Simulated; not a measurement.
# PrSn3, PBE: a self-consistent calculation at fixed positions

Program: an electronic-structure code (development build), plane waves with its own PAW datasets. The cell is a known structure type with other elements put in, then strained and with its atoms displaced. It was generated, and needn't be a real material.

## Input

Lengths are in Å, energies in eV and positions fractional. Keys for the starting density, mixing and convergence are left out.

```yaml
crystal:
  lattice:
    - [4.739568, 0.025477, 0.066348]
    - [0.025477, 4.732488, 0.092924]
    - [0.066348, 0.092924, 4.701021]
  atoms:
    - { symbol: Pr, position: [0.03147, 0.028319, 0.015462] }
    - { symbol: Sn, position: [0.986385, 0.467514, 0.52417] }
    - { symbol: Sn, position: [0.481975, 0.965557, 0.503258] }
    - { symbol: Sn, position: [0.519888, 0.500215, 0.026018] }
kpoints:
  mp_grid: { grid: [4, 4, 4], shift: [0.5, 0.5, 0.0] }
magnetization:
  spin_polarized: false
scf:
  occupations: { method: fermi_dirac }
  lower_state_search: "off"
hamiltonian:
  pseudopotentials: { kind: paw }
  xc: pbe
basis:
  ecutwfc: 420
```

## Result

- Free energy: -25008.7543 eV per cell, -6252.1886 eV per atom (its zero depends on the PAW datasets)
- Energy extrapolated to zero smearing: -25008.5618 eV per cell
- Valence electrons: 55
- k-points at the start of the run: 32
- Spin: not polarised

Electrons near each atom are the smooth valence density's integral over a sphere (radii in Å: Pr 1.40, Sn 1.40). The spheres may overlap, only waves up to 11 Å⁻¹ are summed, and the values aren't ionic charges.

| Atom | Electrons |
|---|---|
| Pr 1 | 10.49 |
| Sn 2 | 12.24 |
| Sn 3 | 12.24 |
| Sn 4 | 12.23 |

Long-wave Fourier components of the smooth valence density, as its integral over the cell times exp(-iG·r), in electrons:

| h k l | d, Å | Re | Im |
|---|---|---|---|
| 1 0 0 | 4.738 | -2.05 | -0.72 |
| 0 1 0 | 4.729 | -2.16 | -1.48 |
| 0 0 1 | 4.697 | -2.06 | -0.76 |
| 0 1 1 | 3.400 | -2.45 | -1.61 |
| 1 0 1 | 3.383 | -2.43 | 2.07 |
| 1 1 0 | 3.364 | -2.18 | -8.99 |
| 1 -1 0 | 3.331 | -2.49 | 0.76 |
| 1 0 -1 | 3.290 | -2.41 | -1.88 |
| 0 1 -1 | 3.269 | -2.79 | -0.95 |
| 1 1 1 | 2.799 | 26.6 | -1.12 |
| 1 -1 -1 | 2.727 | 27.1 | 0.31 |
| 1 -1 1 | 2.707 | 26.2 | -5.52 |
| 1 1 -1 | 2.675 | 25.2 | 4.60 |
| 2 0 0 | 2.369 | 22.2 | -0.46 |

This state isn't known to be the ground state.
